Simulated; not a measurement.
# Dy2H6O6, a composed functional: a self-consistent calculation at fixed positions

Program: an electronic-structure code (development build), plane waves with its own PAW datasets. The cell is strained, with displaced atoms. It was generated, and needn't be a real material.

## Input

Lengths are in Å, energies in eV and positions fractional. Keys for the starting density, mixing and convergence are left out.

```yaml
crystal:
  lattice:
    - [6.372507, -0.005611, 0.000833]
    - [-3.191112, 5.518625, 0.009728]
    - [0.000474, 0.006665, 3.623334]
  atoms:
    - { symbol: Dy, position: [0.335888, 0.667366, 0.251294] }
    - { symbol: Dy, position: [0.665186, 0.331464, 0.748765] }
    - { symbol: H, position: [0.289137, 0.151185, 0.245253] }
    - { symbol: H, position: [0.137934, 0.291968, 0.747499] }
    - { symbol: H, position: [0.845975, 0.137001, 0.250505] }
    - { symbol: H, position: [0.721865, 0.856176, 0.759125] }
    - { symbol: H, position: [0.860781, 0.705851, 0.250861] }
    - { symbol: H, position: [0.148743, 0.856133, 0.744485] }
    - { symbol: O, position: [0.402941, 0.31086, 0.245567] }
    - { symbol: O, position: [0.082193, 0.392022, 0.753141] }
    - { symbol: O, position: [0.69044, 0.083727, 0.246969] }
    - { symbol: O, position: [0.606808, 0.68863, 0.752039] }
    - { symbol: O, position: [0.917047, 0.60535, 0.250403] }
    - { symbol: O, position: [0.316714, 0.921361, 0.762008] }
kpoints:
  mp_grid: { grid: [3, 3, 5], shift: [0.5, 0.5, 0.0] }
magnetization:
  spin_polarized: false
scf:
  occupations: { method: fermi_dirac }
  lower_state_search: "off"
hamiltonian:
  pseudopotentials: { kind: paw }
  xc: { exchange: { b88: 0.39, slater: 0.61 }, correlation: lda }
basis:
  ecutwfc: 420
```

## Result

- Free energy: -24511.4362 eV per cell, -1750.8169 eV per atom (its zero depends on the PAW datasets)
- Energy extrapolated to zero smearing: -24510.6087 eV per cell
- Valence electrons: 82
- k-points at the start of the run: 23
- Spin: not polarised

Electrons near each atom are the smooth valence density's integral over a sphere (radii in Å: Dy 1.40, H 0.66, O 0.95). The spheres may overlap, only waves up to 11 Å⁻¹ are summed, and the values aren't ionic charges.

| Atom | Electrons |
|---|---|
| Dy 1 | 17.73 |
| Dy 2 | 17.75 |
| H 3 | 1.23 |
| H 4 | 1.35 |
| H 5 | 1.35 |
| H 6 | 1.12 |
| H 7 | 1.33 |
| H 8 | 1.14 |
| O 9 | 5.90 |
| O 10 | 5.93 |
| O 11 | 5.93 |
| O 12 | 5.85 |
| O 13 | 5.92 |
| O 14 | 5.86 |

Long-wave Fourier components of the smooth valence density, as its integral over the cell times exp(-iG·r), in electrons:

| h k l | d, Å | Re | Im |
|---|---|---|---|
| 1 -1 0 | 5.522 | -18.8 | -0.12 |
| 0 1 0 | 5.516 | -18.4 | -0.31 |
| 1 0 0 | 5.514 | -19.3 | 0.50 |
| 0 0 1 | 3.623 | 0.56 | -0.04 |
| 1 -2 0 | 3.187 | 14.7 | -0.33 |
| 2 -1 0 | 3.186 | 14.7 | 0.40 |
| 1 1 0 | 3.183 | 14.6 | 0.04 |
| 0 1 1 | 3.034 | 14.5 | 0.16 |
| 1 -1 -1 | 3.032 | -13.8 | -0.12 |
| 1 0 1 | 3.031 | -13.8 | -0.16 |
| 1 -1 1 | 3.027 | 13.6 | -0.06 |
| 1 0 -1 | 3.025 | 13.4 | -0.42 |
| 0 1 -1 | 3.023 | -13.8 | -0.18 |
| 2 -2 0 | 2.761 | -13.7 | -0.06 |

This state isn't known to be the ground state.
